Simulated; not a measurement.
# KS2In, r2SCAN: a self-consistent calculation at fixed positions

Program: an electronic-structure code (development build), plane waves with its own PAW datasets. The cell is a known structure type with other elements put in, then strained and with its atoms displaced. It was generated, and needn't be a real material.

## Input

Lengths are in Å, energies in eV and positions fractional. Keys for the starting density, mixing and convergence are left out.

```yaml
crystal:
  lattice:
    - [3.600642, 0.053845, 0.02137]
    - [-1.75369, 2.995819, -0.065761]
    - [-1.73507, 0.832728, 8.302517]
  atoms:
    - { symbol: K, position: [0.547335, 0.523699, 0.503805] }
    - { symbol: S, position: [0.363335, 0.645685, 0.784904] }
    - { symbol: S, position: [0.704424, 0.225498, 0.196527] }
    - { symbol: In, position: [0.054324, 0.984315, 0.009909] }
kpoints:
  mp_grid: { grid: [6, 6, 2], shift: [0.0, 0.5, 0.0] }
magnetization:
  spin_polarized: false
scf:
  occupations: { method: cold, width: 0.1719 }
  lower_state_search: "off"
hamiltonian:
  pseudopotentials: { kind: paw }
  xc: r2scan
basis:
  ecutwfc: 500
```

## Result

- Free energy: -8968.9589 eV per cell, -2242.2397 eV per atom (its zero depends on the PAW datasets)
- Energy extrapolated to zero smearing: -8968.9589 eV per cell
- Valence electrons: 34
- k-points at the start of the run: 36
- Spin: not polarised

Electrons near each atom are the smooth valence density's integral over a sphere (radii in Å: K 1.40, S 1.32, In 1.40). The spheres may overlap, only waves up to 11 Å⁻¹ are summed, and the values aren't ionic charges.

| Atom | Electrons |
|---|---|
| K 1 | 7.89 |
| S 2 | 5.33 |
| S 3 | 5.43 |
| In 4 | 11.40 |

Long-wave Fourier components of the smooth valence density, as the integral over the cell of the density times exp(-iG·r), in electrons:

| h k l | d, Å | Re | Im |
|---|---|---|---|
| 0 0 1 | 8.327 | 6.79 | -0.30 |
| 0 0 2 | 4.163 | 8.61 | -2.26 |
| 1 0 0 | 3.107 | -0.41 | -0.46 |
| 1 0 -1 | 3.046 | 7.06 | -2.05 |
| 1 -1 -1 | 3.018 | 3.87 | -3.70 |
| 0 1 0 | 3.011 | 1.24 | 0.97 |
| 1 -1 0 | 2.984 | 8.64 | -1.73 |
| 0 1 1 | 2.912 | 7.69 | -2.86 |
| 1 0 1 | 2.793 | 14.3 | -4.76 |
| 0 0 3 | 2.776 | -1.12 | -1.61 |
| 0 1 -1 | 2.758 | 15.2 | 1.86 |
| 1 -1 -2 | 2.710 | 14.2 | -5.43 |
| 1 0 -2 | 2.664 | 2.02 | -0.26 |
| 1 -1 1 | 2.638 | -1.45 | -0.61 |

This state isn't known to be the ground state.
